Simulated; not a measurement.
# Ga2Cu, r2SCAN +U: a self-consistent calculation at fixed positions

Program: an electronic-structure code (development build), plane waves with its own PAW datasets. The cell is a slab in vacuum. It was generated, and needn't be a real material.

## Input

Lengths are in Å, energies in eV and positions fractional. Keys for the starting density, mixing and convergence are left out.

```yaml
crystal:
  lattice:
    - [2.77555, 0.0, 0.0]
    - [-0.022484, -2.744406, 0.0]
    - [0.0, 0.0, 20.37748591]
  atoms:
    - { symbol: Ga, position: [0.518951, 0.488635, 0.58287298] }
    - { symbol: Ga, position: [0.497911, 0.50743, 0.41712702] }
    - { symbol: Cu, position: [0.027908, 0.024469, 0.49863092] }
kpoints:
  mp_grid: { grid: [6, 7, 1], shift: [0.0, 0.5, 0.0] }
magnetization:
  spin_polarized: false
scf:
  occupations: { method: methfessel_paxton, width: 0.1745 }
  lower_state_search: "off"
hamiltonian:
  pseudopotentials: { kind: paw }
  xc: r2scan
  hubbard:
    projectors: all-electron-ortho-atomic
    sites: [{ species: Cu, l: d, u: 5.99, j: 0.68 }]
efield:
  axis: 3
  dipole_correction: true
basis:
  ecutwfc: 500
```

## Result

- Free energy: -14210.2670 eV per cell, -4736.7557 eV per atom (its zero depends on the PAW datasets)
- Energy extrapolated to zero smearing: -14210.2645 eV per cell
- Valence electrons: 45
- k-points at the start of the run: 22
- Spin: not polarised

Electrons near each atom are the smooth valence density's integral over a sphere (radii in Å: Ga 1.40, Cu 1.40). The spheres may overlap, only waves up to 11 Å⁻¹ are summed, and the values aren't ionic charges.

| Atom | Electrons |
|---|---|
| Ga 1 | 12.00 |
| Ga 2 | 12.03 |
| Cu 3 | 18.89 |

Eigenvalues of the Hubbard occupation matrices (for one spin):

- Cu 3 3d: 0.97 0.97 0.98 0.99 0.99

Long-wave Fourier components of the smooth valence density, as its integral over the cell times exp(-iG·r), in electrons:

| h k l | d, Å | Re | Im |
|---|---|---|---|
| 0 0 1 | 20.378 | -41.2 | -0.16 |
| 0 0 2 | 10.189 | 31.1 | 0.32 |
| 0 0 3 | 6.793 | -18.1 | -0.46 |
| 0 0 4 | 5.094 | 6.21 | 0.59 |
| 0 0 5 | 4.075 | 1.60 | -0.71 |
| 0 0 6 | 3.396 | -3.97 | 0.80 |
| 0 0 7 | 2.911 | 1.27 | -0.87 |
| 1 0 0 | 2.776 | -3.33 | -1.55 |
| 1 0 1 | 2.750 | 0.47 | 1.58 |
| 1 0 -1 | 2.750 | 1.64 | 1.76 |
| 0 1 0 | 2.744 | -3.27 | -2.37 |
| 0 1 1 | 2.720 | 1.48 | 2.22 |
| 0 1 -1 | 2.720 | 0.52 | 2.44 |
| 1 0 2 | 2.678 | 6.08 | -1.78 |

This state isn't known to be the ground state.
